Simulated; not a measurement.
# O6Ge6Li, LDA: a self-consistent calculation at fixed positions

Program: an electronic-structure code (development build), plane waves with its own PAW datasets. The cell is a known structure type with other elements put in, at an estimated volume, with no exact symmetry. It was generated, and needn't be a real material.

## Input

Lengths are in Å, energies in eV and positions fractional. Keys for the starting density, mixing and convergence are left out.

```yaml
crystal:
  lattice:
    - [4.78322599, 0.00879722, -0.00226725]
    - [-2.38399486, 4.20302986, 0.02227984]
    - [-0.00347133, 0.03738521, 7.33598388]
  atoms:
    - { symbol: O, position: [0.480556, 0.980407, 0.277942] }
    - { symbol: O, position: [0.47156, 0.494891, 0.281322] }
    - { symbol: O, position: [0.982978, 0.455668, 0.237363] }
    - { symbol: O, position: [0.999924, 0.518081, 0.743841] }
    - { symbol: O, position: [0.503918, 0.458664, 0.750645] }
    - { symbol: O, position: [0.500973, 0.005495, 0.734592] }
    - { symbol: Ge, position: [0.985763, 0.006661, 0.360787] }
    - { symbol: Ge, position: [0.983463, 0.006447, 0.661377] }
    - { symbol: Ge, position: [0.344678, 0.650337, 0.479672] }
    - { symbol: Ge, position: [0.673651, 0.358157, 0.488664] }
    - { symbol: Li, position: [0.008042, 0.014098, 0.002048] }
    - { symbol: Ge, position: [0.319327, 0.644178, 0.005026] }
    - { symbol: Ge, position: [0.743954, 0.346474, 0.971034] }
kpoints:
  mp_grid: { grid: [4, 4, 3], shift: [0.5, 0.0, 0.5] }
magnetization:
  spin_polarized: false
scf:
  occupations: { method: fermi_dirac }
  lower_state_search: "off"
hamiltonian:
  pseudopotentials: { kind: paw }
  xc: lda
basis:
  ecutwfc: 420
```

## Result

- Free energy: -28811.2532 eV per cell, -2216.2502 eV per atom (its zero depends on the PAW datasets)
- Energy extrapolated to zero smearing: -28811.1302 eV per cell
- Valence electrons: 123
- k-points at the start of the run: 24
- Spin: not polarised

Electrons near each atom are the smooth valence density's integral over a sphere (radii in Å: O 0.95, Ge 1.40, Li 1.40). The spheres may overlap, only waves up to 11 Å⁻¹ are summed, and the values aren't ionic charges.

| Atom | Electrons |
|---|---|
| O 1 | 5.54 |
| O 2 | 5.63 |
| O 3 | 5.53 |
| O 4 | 5.55 |
| O 5 | 5.49 |
| O 6 | 5.46 |
| Ge 7 | 13.01 |
| Ge 8 | 12.96 |
| Ge 9 | 13.38 |
| Ge 10 | 13.06 |
| Li 11 | 2.84 |
| Ge 12 | 12.84 |
| Ge 13 | 13.12 |

Long-wave Fourier components of the smooth valence density, as its integral over the cell times exp(-iG·r), in electrons:

| h k l | d, Å | Re | Im |
|---|---|---|---|
| 0 0 1 | 7.336 | -14.9 | 0.58 |
| 0 1 0 | 4.207 | -12.3 | -3.00 |
| 1 0 0 | 4.165 | -2.31 | 2.93 |
| 1 -1 0 | 4.152 | -8.45 | 6.16 |
| 0 0 2 | 3.668 | 7.87 | 9.64 |
| 0 1 1 | 3.666 | -8.33 | 0.75 |
| 0 1 -1 | 3.634 | -12.9 | -1.63 |
| 1 0 1 | 3.628 | -5.91 | 1.00 |
| 1 -1 -1 | 3.622 | -20.6 | 1.30 |
| 1 0 -1 | 3.615 | 1.82 | -2.59 |
| 1 -1 1 | 3.604 | -10.1 | 1.38 |
| 0 1 2 | 2.779 | -15.4 | -1.10 |
| 1 0 2 | 2.758 | -11.9 | -3.26 |
| 1 -1 -2 | 2.757 | -14.5 | 3.76 |

This state isn't known to be the ground state.
